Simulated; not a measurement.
# S6P2Tl2, r2SCAN: a self-consistent calculation at fixed positions

Program: an electronic-structure code (development build), plane waves with its own PAW datasets. The cell is a slab in vacuum. It was generated, and needn't be a real material.

## Input

Lengths are in Å, energies in eV and positions fractional. Keys for the starting density, mixing and convergence are left out.

```yaml
crystal:
  lattice:
    - [6.956566, 0.0, 0.0]
    - [3.809702, -5.841723, 0.0]
    - [0.0, 0.0, 16.035327]
  atoms:
    - { symbol: S, position: [0.380432, 0.250056, 0.115153] }
    - { symbol: S, position: [0.210744, 0.599644, 0.247937] }
    - { symbol: P, position: [0.20667, 0.61647, 0.115295] }
    - { symbol: P, position: [0.38784, 0.254215, 0.239717] }
    - { symbol: Tl, position: [0.681042, 0.651324, 0.260702] }
    - { symbol: Tl, position: [0.889683, 0.226184, 0.098824] }
    - { symbol: S, position: [0.384125, 0.739737, 0.083173] }
    - { symbol: S, position: [0.86766, 0.748874, 0.08097] }
    - { symbol: S, position: [0.226651, 0.109332, 0.28452] }
    - { symbol: S, position: [0.703417, 0.106278, 0.284244] }
kpoints:
  mp_grid: { grid: [3, 3, 1], shift: [0.5, 0.0, 0.0] }
magnetization:
  spin_polarized: false
scf:
  occupations: { method: methfessel_paxton, width: 0.1101 }
  lower_state_search: "off"
hamiltonian:
  pseudopotentials: { kind: paw }
  xc: r2scan
basis:
  ecutwfc: 500
```

## Result

- Free energy: -29873.3474 eV per cell, -2987.3347 eV per atom (its zero depends on the PAW datasets)
- Energy extrapolated to zero smearing: -29873.3474 eV per cell
- Valence electrons: 72
- k-points at the start of the run: 5
- Spin: not polarised

Electrons near each atom are the smooth valence density's integral over a sphere (radii in Å: S 1.32, P 1.39, Tl 1.40). The spheres may overlap, only waves up to 11 Å⁻¹ are summed, and the values aren't ionic charges.

| Atom | Electrons |
|---|---|
| S 1 | 5.64 |
| S 2 | 5.62 |
| P 3 | 5.52 |
| P 4 | 5.91 |
| Tl 5 | 11.13 |
| Tl 6 | 11.11 |
| S 7 | 5.52 |
| S 8 | 5.33 |
| S 9 | 5.43 |
| S 10 | 5.46 |

Long-wave Fourier components of the smooth valence density, as its integral over the cell times exp(-iG·r), in electrons:

| h k l | d, Å | Re | Im |
|---|---|---|---|
| 0 0 1 | 16.035 | 25.4 | -54.7 |
| 0 0 2 | 8.018 | -20.4 | -24.3 |
| 1 1 0 | 6.125 | -0.44 | -1.94 |
| 0 1 0 | 5.842 | -3.99 | -1.48 |
| 1 0 0 | 5.827 | -1.42 | 2.94 |
| 1 1 1 | 5.721 | 4.05 | 2.99 |
| 1 1 -1 | 5.721 | 6.78 | -2.95 |
| 0 1 1 | 5.489 | -3.41 | 2.45 |
| 0 1 -1 | 5.489 | -1.18 | -4.84 |
| 1 0 1 | 5.477 | 6.96 | 3.78 |
| 1 0 -1 | 5.477 | 2.55 | -3.67 |
| 0 0 3 | 5.345 | -0.48 | -0.20 |
| 1 1 2 | 4.867 | 8.98 | -5.77 |
| 1 1 -2 | 4.867 | 6.78 | 6.50 |

This state isn't known to be the ground state.
